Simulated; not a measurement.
# As8Mg8Na8, a composed functional: a self-consistent calculation at fixed positions

Program: an electronic-structure code (development build), plane waves with its own PAW datasets. The cell is disordered. It was generated, and needn't be a real material.

## Input

Lengths are in Å, energies in eV and positions fractional. Keys for the starting density, mixing and convergence are left out.

```yaml
crystal:
  lattice:
    - [6.867053, -1.25111, 2.870939]
    - [1.446316, 9.869918, -0.322318]
    - [-0.563584, -1.151303, 8.380588]
  atoms:
    - { symbol: As, position: [0.617356, 0.131095, 0.549175] }
    - { symbol: As, position: [0.726234, 0.666534, 0.827677] }
    - { symbol: As, position: [0.0287, 0.975294, 0.274334] }
    - { symbol: As, position: [0.363326, 0.974479, 0.870716] }
    - { symbol: As, position: [0.441127, 0.509705, 0.903043] }
    - { symbol: As, position: [0.779363, 0.173871, 0.234913] }
    - { symbol: As, position: [0.409989, 0.69501, 0.724495] }
    - { symbol: As, position: [0.017927, 0.368303, 0.125908] }
    - { symbol: Mg, position: [0.081007, 0.587703, 0.941099] }
    - { symbol: Mg, position: [0.633782, 0.585826, 0.142911] }
    - { symbol: Mg, position: [0.266296, 0.751506, 0.471245] }
    - { symbol: Mg, position: [0.366295, 0.348812, 0.63386] }
    - { symbol: Mg, position: [0.090529, 0.046092, 0.583712] }
    - { symbol: Mg, position: [0.267012, 0.472149, 0.292839] }
    - { symbol: Mg, position: [0.369759, 0.249968, 0.959419] }
    - { symbol: Mg, position: [0.668716, 0.074477, 0.961545] }
    - { symbol: Na, position: [0.881274, 0.364842, 0.489796] }
    - { symbol: Na, position: [0.920856, 0.639654, 0.329861] }
    - { symbol: Na, position: [0.013096, 0.861039, 0.850325] }
    - { symbol: Na, position: [0.36074, 0.177326, 0.298423] }
    - { symbol: Na, position: [0.344869, 0.782877, 0.099095] }
    - { symbol: Na, position: [0.836405, 0.345774, 0.871181] }
    - { symbol: Na, position: [0.729423, 0.880766, 0.630391] }
    - { symbol: Na, position: [0.648765, 0.890708, 0.28225] }
kpoints:
  mp_grid: { grid: [3, 2, 3], shift: [0.0, 0.5, 0.0] }
magnetization:
  spin_polarized: false
scf:
  occupations: { method: fermi_dirac }
  lower_state_search: "off"
hamiltonian:
  pseudopotentials: { kind: paw }
  xc: { exchange: r2scan, correlation: pbe }
basis:
  ecutwfc: 500
```

## Result

- Free energy: -66232.2481 eV per cell, -2759.6770 eV per atom (its zero depends on the PAW datasets)
- Energy extrapolated to zero smearing: -66232.1159 eV per cell
- Valence electrons: 272
- k-points at the start of the run: 9
- Spin: not polarised

Electrons near each atom are the smooth valence density's integral over a sphere (radii in Å: As 1.40, Mg 1.40, Na 1.40). The spheres may overlap, only waves up to 11 Å⁻¹ are summed, and the values aren't ionic charges.

| Atom | Electrons |
|---|---|
| As 1 | 13.91 |
| As 2 | 13.96 |
| As 3 | 13.83 |
| As 4 | 13.92 |
| As 5 | 14.14 |
| As 6 | 13.94 |
| As 7 | 13.96 |
| As 8 | 14.05 |
| Mg 9 | 8.81 |
| Mg 10 | 8.84 |
| Mg 11 | 8.79 |
| Mg 12 | 8.76 |
| Mg 13 | 8.73 |
| Mg 14 | 8.85 |
| Mg 15 | 8.89 |
| Mg 16 | 8.85 |
| Na 17 | 8.25 |
| Na 18 | 8.29 |
| Na 19 | 8.33 |
| Na 20 | 8.31 |
| Na 21 | 8.36 |
| Na 22 | 8.26 |
| Na 23 | 8.34 |
| Na 24 | 8.31 |

Long-wave Fourier components of the smooth valence density, as the integral over the cell of the density times exp(-iG·r), in electrons:

| h k l | d, Å | Re | Im |
|---|---|---|---|
| 0 1 0 | 9.824 | 3.28 | 2.63 |
| 0 0 1 | 7.861 | 23.0 | 2.48 |
| 1 0 0 | 7.102 | -15.2 | 0.95 |
| 0 1 -1 | 6.725 | -0.69 | 10.9 |
| 1 0 1 | 6.458 | -2.38 | -39.4 |
| 1 1 0 | 5.801 | 9.84 | 4.54 |
| 1 -1 1 | 5.738 | 11.7 | 9.48 |
| 1 -1 0 | 5.712 | -10.0 | 16.5 |
| 0 1 1 | 5.682 | -46.4 | 1.10 |
| 1 1 1 | 5.109 | -2.65 | -13.5 |
| 0 2 0 | 4.912 | 3.26 | -11.4 |
| 1 0 -1 | 4.563 | -13.3 | 28.1 |
| 0 2 -1 | 4.528 | 13.1 | 4.50 |
| 1 1 -1 | 4.323 | -13.3 | -15.3 |

This state isn't known to be the ground state.
